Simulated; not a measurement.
# Ba3Se3Na3, HSE06: a self-consistent calculation at fixed positions

Program: an electronic-structure code (development build), plane waves with its own PAW datasets. The cell is a known structure type with other elements put in, at an estimated volume. It was generated, and needn't be a real material.

## Input

Lengths are in Å, energies in eV and positions fractional. Keys for the starting density, mixing and convergence are left out.

```yaml
crystal:
  lattice:
    - [4.148568, 7.185529, 0.0]
    - [-4.148568, 7.185529, 0.0]
    - [0.0, 0.0, 4.886323]
  atoms:
    - { symbol: Ba, position: [0.58525, 0.41475, 0.5] }
    - { symbol: Ba, position: [0.41475, 0.0, 0.5] }
    - { symbol: Ba, position: [0.0, 0.58525, 0.5] }
    - { symbol: Se, position: [0.33333, 0.33334, 0.0] }
    - { symbol: Se, position: [0.66667, 0.66666, 0.0] }
    - { symbol: Na, position: [0.238, 0.762, 0.0] }
    - { symbol: Na, position: [0.762, 0.0, 0.0] }
    - { symbol: Na, position: [0.0, 0.238, 0.0] }
    - { symbol: Se, position: [0.0, 0.0, 0.5] }
kpoints:
  mp_grid: { grid: [2, 2, 2], shift: [0, 0, 0] }
magnetization:
  spin_polarized: false
scf:
  occupations: { method: fermi_dirac }
hamiltonian:
  pseudopotentials: { kind: paw }
  xc: hse06
basis:
  ecutwfc: 420
```

## Result

The hybrid ran on the mesh above. Its free energy and density were then corrected to a 3×3×4 mesh, by adding the change that a PBE run showed between the two meshes.

- Free energy: -38744.1727 eV per cell, -4304.9081 eV per atom (its zero depends on the PAW datasets)
- Valence electrons: 105
- k-points at the start of the run: 4
- Spin: not polarised

Electrons near each atom are the smooth valence density's integral over a sphere (radii in Å: Ba 1.40, Se 1.40, Na 1.40). The spheres may overlap, only waves up to 11 Å⁻¹ are summed, and the values aren't ionic charges.

| Atom | Electrons |
|---|---|
| Ba 1 | 7.35 |
| Ba 2 | 7.35 |
| Ba 3 | 7.35 |
| Se 4 | 14.97 |
| Se 5 | 14.97 |
| Na 6 | 8.27 |
| Na 7 | 8.27 |
| Na 8 | 8.27 |
| Se 9 | 14.94 |

Long-wave Fourier components of the smooth valence density, as its integral over the cell times exp(-iG·r), in electrons:

| h k l | d, Å | Re | Im |
|---|---|---|---|
| 1 1 0 | 7.186 | 3.85 | 0.00 |
| 0 1 0 | 7.186 | 3.85 | 0.00 |
| 1 0 0 | 7.186 | 3.85 | 0.00 |
| 0 0 1 | 4.886 | 18.2 | 0.00 |
| 1 2 0 | 4.149 | 26.2 | 3.49 |
| 2 1 0 | 4.149 | 26.2 | -3.49 |
| 1 -1 0 | 4.149 | 26.2 | 3.49 |
| 1 1 1 | 4.041 | -13.5 | 0.00 |
| 1 1 -1 | 4.041 | -13.5 | 0.00 |
| 0 1 1 | 4.041 | -13.5 | 0.00 |
| 0 1 -1 | 4.041 | -13.5 | 0.00 |
| 1 0 1 | 4.041 | -13.5 | 0.00 |
| 1 0 -1 | 4.041 | -13.5 | 0.00 |
| 2 2 0 | 3.593 | 1.91 | 0.00 |

This state isn't known to be the ground state.
